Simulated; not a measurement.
# Ni2F4, r2SCAN +U: a self-consistent calculation at fixed positions

Program: an electronic-structure code (development build), plane waves with its own PAW datasets. The cell matches entry 9009077 of the Crystallography Open Database, at 0.995 times its volume per atom.

## Input

Lengths are in Å, energies in eV and positions fractional. Keys for the starting density, mixing and convergence are left out.

```yaml
crystal:
  lattice:
    - [4.64336817, 0.0, 0.0]
    - [0.0, 4.64336817, 0.0]
    - [0.0, 0.0, 3.0788049]
  atoms:
    - { symbol: Ni, position: [0.0, 0.0, 0.0], spin: 2.0 }
    - { symbol: Ni, position: [0.5, 0.5, 0.5], spin: -2.0 }
    - { symbol: F, position: [0.302, 0.302, 0.0] }
    - { symbol: F, position: [0.198, 0.802, 0.5] }
    - { symbol: F, position: [0.698, 0.698, 0.0] }
    - { symbol: F, position: [0.802, 0.198, 0.5] }
kpoints:
  mp_grid: { grid: [4, 4, 6], shift: [0.0, 0.0, 0.0] }
magnetization:
  spin_polarized: true
scf:
  occupations: { method: fermi_dirac }
hamiltonian:
  pseudopotentials: { kind: paw }
  xc: r2scan
  hubbard:
    projectors: all-electron-ortho-atomic
    sites: [{ species: Ni, l: d, u_eff: 2.52 }]
basis:
  ecutwfc: 500
```

## Result

- Free energy: -14930.9972 eV per cell, -2488.4995 eV per atom (its zero depends on the PAW datasets)
- Energy extrapolated to zero smearing: -14930.9972 eV per cell
- Valence electrons: 64
- k-points at the start of the run: 28
- Spin: collinear
- Total spin moment of the cell: about 0.0 μB

Electrons near each atom are the smooth valence density's integral over a sphere (radii in Å: Ni 1.38, F 0.96). The spheres may overlap, only waves up to 11 Å⁻¹ are summed, and the values aren't ionic charges. The spin moments are the program's own, from other spheres that don't overlap.

| Atom | Electrons | Spin moment, μB |
|---|---|---|
| Ni 1 | 17.56 | 1.75 |
| Ni 2 | 17.56 | -1.75 |
| F 3 | 6.78 | -0.03 |
| F 4 | 6.78 | 0.03 |
| F 5 | 6.78 | -0.03 |
| F 6 | 6.78 | 0.03 |

Long-wave Fourier components of the smooth valence density, as its integral over the cell times exp(-iG·r), in electrons:

| h k l | d, Å | Re | Im |
|---|---|---|---|
| 1 1 0 | 3.283 | 30.1 | 0.00 |
| 1 -1 0 | 3.283 | 30.1 | 0.00 |
| 0 1 1 | 2.566 | 18.4 | 0.00 |
| 0 1 -1 | 2.566 | 18.4 | 0.00 |
| 1 0 1 | 2.566 | 18.4 | 0.00 |
| 1 0 -1 | 2.566 | 18.4 | 0.00 |
| 0 2 0 | 2.322 | 8.76 | 0.00 |
| 2 0 0 | 2.322 | 8.76 | 0.00 |
| 1 1 1 | 2.246 | -16.1 | 0.00 |
| 1 1 -1 | 2.246 | -16.1 | 0.00 |
| 1 -1 1 | 2.246 | 16.1 | 0.00 |
| 1 -1 -1 | 2.246 | 16.1 | 0.00 |
| 1 2 0 | 2.077 | 9.60 | 0.00 |
| 1 -2 0 | 2.077 | -9.60 | 0.00 |

This state isn't known to be the ground state.
